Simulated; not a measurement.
# IHgCl2, PBE: a self-consistent calculation at fixed positions

Program: an electronic-structure code (development build), plane waves with its own PAW datasets. The cell is a known structure type with other elements put in, at an estimated volume. It was generated, and needn't be a real material.

## Input

Lengths are in Å, energies in eV and positions fractional. Keys for the starting density, mixing and convergence are left out.

```yaml
crystal:
  lattice:
    - [5.159191, 0.0, 0.0]
    - [1.70774, 4.868356, 0.0]
    - [1.70774, 1.210707, 4.71541]
  atoms:
    - { symbol: I, position: [0.5, 0.5, 0.5] }
    - { symbol: Hg, position: [0.0, 0.0, 0.0] }
    - { symbol: Cl, position: [0.2913, 0.2913, 0.2913] }
    - { symbol: Cl, position: [0.7087, 0.7087, 0.7087] }
kpoints:
  mp_grid: { grid: [4, 4, 4], shift: [0.0, 0.0, 0.0] }
magnetization:
  spin_polarized: false
scf:
  occupations: { method: cold, width: 0.0264 }
  lower_state_search: "off"
hamiltonian:
  pseudopotentials: { kind: paw }
  xc: pbe
basis:
  ecutwfc: 420
```

## Result

- Free energy: -23485.1994 eV per cell, -5871.2999 eV per atom (its zero depends on the PAW datasets)
- Energy extrapolated to zero smearing: -23485.1991 eV per cell
- Valence electrons: 51
- k-points at the start of the run: 13
- Spin: not polarised

Electrons near each atom are the smooth valence density's integral over a sphere (radii in Å: I 1.40, Hg 1.40, Cl 1.28). The spheres may overlap, only waves up to 11 Å⁻¹ are summed, and the values aren't ionic charges.

| Atom | Electrons |
|---|---|
| I 1 | 15.02 |
| Hg 2 | 18.41 |
| Cl 3 | 6.18 |
| Cl 4 | 6.18 |

Long-wave Fourier components of the smooth valence density, as its integral over the cell times exp(-iG·r), in electrons:

| h k l | d, Å | Re | Im |
|---|---|---|---|
| 0 0 1 | 4.715 | 0.26 | 0.00 |
| 0 1 0 | 4.715 | 0.26 | 0.00 |
| 1 0 0 | 4.715 | 0.26 | 0.00 |
| 0 1 1 | 3.847 | 18.8 | 0.00 |
| 1 0 1 | 3.847 | 18.8 | 0.00 |
| 1 1 0 | 3.847 | 18.8 | 0.00 |
| 1 1 1 | 3.840 | 9.21 | 0.00 |
| 0 1 -1 | 2.984 | 29.2 | 0.00 |
| 1 0 -1 | 2.984 | 29.2 | 0.00 |
| 1 -1 0 | 2.984 | 29.2 | 0.00 |
| 1 1 -1 | 2.521 | 0.85 | 0.00 |
| 1 -1 1 | 2.521 | 0.85 | 0.00 |
| 1 -1 -1 | 2.521 | 0.85 | 0.00 |
| 1 1 2 | 2.516 | 21.9 | 0.00 |

This state isn't known to be the ground state.
